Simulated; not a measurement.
# Ce4InSi4Ni2, r2SCAN: a self-consistent calculation at fixed positions

Program: an electronic-structure code (development build), plane waves with its own PAW datasets. The cell is a known structure type with other elements put in, then strained and with its atoms displaced. It was generated, and needn't be a real material.

## Input

Lengths are in Å, energies in eV and positions fractional. Keys for the starting density, mixing and convergence are left out.

```yaml
crystal:
  lattice:
    - [-0.020648, 4.209783, -0.012627]
    - [7.778501, -2.142612, 0.059289]
    - [2.203293, 0.008999, -6.547956]
  atoms:
    - { symbol: Ce, position: [0.417434, 0.834582, 0.368611] }
    - { symbol: Ce, position: [0.583895, 0.148098, 0.614963] }
    - { symbol: Ce, position: [0.370976, 0.681343, 0.918422] }
    - { symbol: Ce, position: [0.702961, 0.326267, 0.039136] }
    - { symbol: In, position: [0.052348, 0.009314, 0.005178] }
    - { symbol: Si, position: [0.18777, 0.39684, 0.747056] }
    - { symbol: Si, position: [0.85196, 0.615134, 0.257832] }
    - { symbol: Si, position: [0.048841, 0.126127, 0.351597] }
    - { symbol: Si, position: [0.959758, 0.901189, 0.651015] }
    - { symbol: Ni, position: [0.206167, 0.443393, 0.352788] }
    - { symbol: Ni, position: [0.806015, 0.585641, 0.646333] }
kpoints:
  mp_grid: { grid: [5, 3, 3], shift: [0.5, 0.5, 0.5] }
magnetization:
  spin_polarized: false
scf:
  occupations: { method: fermi_dirac, width: 0.0555 }
  lower_state_search: standard
hamiltonian:
  pseudopotentials: { kind: paw }
  xc: r2scan
basis:
  ecutwfc: 500
```

## Result

- Free energy: -46223.2865 eV per cell, -4202.1170 eV per atom (its zero depends on the PAW datasets)
- Energy extrapolated to zero smearing: -46223.2083 eV per cell
- Valence electrons: 113
- k-points at the start of the run: 23
- Spin: not polarised

Electrons near each atom are the smooth valence density's integral over a sphere (radii in Å: Ce 1.40, In 1.40, Si 1.40, Ni 1.38). The spheres may overlap, only waves up to 11 Å⁻¹ are summed, and the values aren't ionic charges.

| Atom | Electrons |
|---|---|
| Ce 1 | 9.43 |
| Ce 2 | 9.49 |
| Ce 3 | 9.44 |
| Ce 4 | 9.45 |
| In 5 | 11.61 |
| Si 6 | 3.53 |
| Si 7 | 3.49 |
| Si 8 | 3.70 |
| Si 9 | 3.76 |
| Ni 10 | 17.71 |
| Ni 11 | 17.72 |

Long-wave Fourier components of the smooth valence density, as its integral over the cell times exp(-iG·r), in electrons:

| h k l | d, Å | Re | Im |
|---|---|---|---|
| 0 1 0 | 7.379 | -16.9 | 2.71 |
| 0 0 1 | 6.563 | -9.00 | 1.29 |
| 0 1 1 | 5.905 | 5.72 | -2.38 |
| 0 1 -1 | 4.284 | 19.6 | -2.71 |
| 1 -1 0 | 4.060 | -2.18 | 0.18 |
| 1 0 0 | 4.036 | 5.85 | -2.13 |
| 0 2 1 | 3.756 | 17.2 | -0.10 |
| 0 2 0 | 3.689 | 16.3 | -4.77 |
| 1 0 1 | 3.587 | -18.0 | -2.11 |
| 1 -1 -1 | 3.584 | -15.2 | -3.41 |
| 0 1 2 | 3.421 | 11.9 | -7.07 |
| 1 -1 1 | 3.335 | 26.1 | -0.46 |
| 1 0 -1 | 3.306 | 23.2 | -0.37 |
| 0 0 2 | 3.281 | 4.29 | 1.60 |

This state isn't known to be the ground state.
